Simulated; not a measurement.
# Na2SbC2, PBE: a self-consistent calculation at fixed positions

Program: an electronic-structure code (development build), plane waves with its own PAW datasets. The cell is a known structure type with other elements put in, then strained and with its atoms displaced. It was generated, and needn't be a real material.

## Input

Lengths are in Å, energies in eV and positions fractional. Keys for the starting density, mixing and convergence are left out.

```yaml
crystal:
  lattice:
    - [-2.861673, 2.828672, 2.933212]
    - [2.780386, -2.958752, 2.981994]
    - [2.785701, 2.882779, -3.063263]
  atoms:
    - { symbol: Na, position: [0.754968, 0.256628, 0.498413] }
    - { symbol: Na, position: [0.249266, 0.750189, 0.498739] }
    - { symbol: Sb, position: [0.499174, 0.50692, 0.998424] }
    - { symbol: C, position: [0.892361, 0.883675, 0.994492] }
    - { symbol: C, position: [0.105909, 0.110159, 0.001747] }
kpoints:
  mp_grid: { grid: [5, 5, 5], shift: [0.0, 0.0, 0.0] }
magnetization:
  spin_polarized: false
scf:
  occupations: { method: fermi_dirac }
  lower_state_search: "off"
hamiltonian:
  pseudopotentials: { kind: paw }
  xc: pbe
basis:
  ecutwfc: 420
```

## Result

- Free energy: -9956.3098 eV per cell, -1991.2620 eV per atom (its zero depends on the PAW datasets)
- Energy extrapolated to zero smearing: -9956.2745 eV per cell
- Valence electrons: 41
- k-points at the start of the run: 63
- Spin: not polarised

Electrons near each atom are the smooth valence density's integral over a sphere (radii in Å: Na 1.40, Sb 1.40, C 1.06). The spheres may overlap, only waves up to 11 Å⁻¹ are summed, and the values aren't ionic charges.

| Atom | Electrons |
|---|---|
| Na 1 | 8.27 |
| Na 2 | 8.27 |
| Sb 3 | 13.17 |
| C 4 | 4.13 |
| C 5 | 4.11 |

Long-wave Fourier components of the smooth valence density, as its integral over the cell times exp(-iG·r), in electrons:

| h k l | d, Å | Re | Im |
|---|---|---|---|
| 0 1 -1 | 4.201 | -6.13 | 0.62 |
| 1 0 -1 | 4.111 | -6.50 | 0.02 |
| 1 -1 0 | 4.040 | 2.21 | 0.33 |
| 1 0 0 | 4.014 | -5.97 | -0.04 |
| 0 1 0 | 3.992 | -6.65 | 0.56 |
| 0 0 1 | 3.929 | 2.08 | 0.05 |
| 1 1 -1 | 2.954 | -3.32 | 0.17 |
| 1 -1 1 | 2.853 | 25.7 | 0.71 |
| 1 -1 -1 | 2.781 | 25.3 | 0.20 |
| 1 1 -2 | 2.422 | 20.1 | -1.05 |
| 0 2 -1 | 2.397 | 19.7 | -1.30 |
| 1 -2 1 | 2.379 | -4.77 | -0.79 |
| 2 0 -1 | 2.373 | 19.8 | -0.41 |
| 0 1 -2 | 2.356 | -4.62 | 0.44 |

This state isn't known to be the ground state.
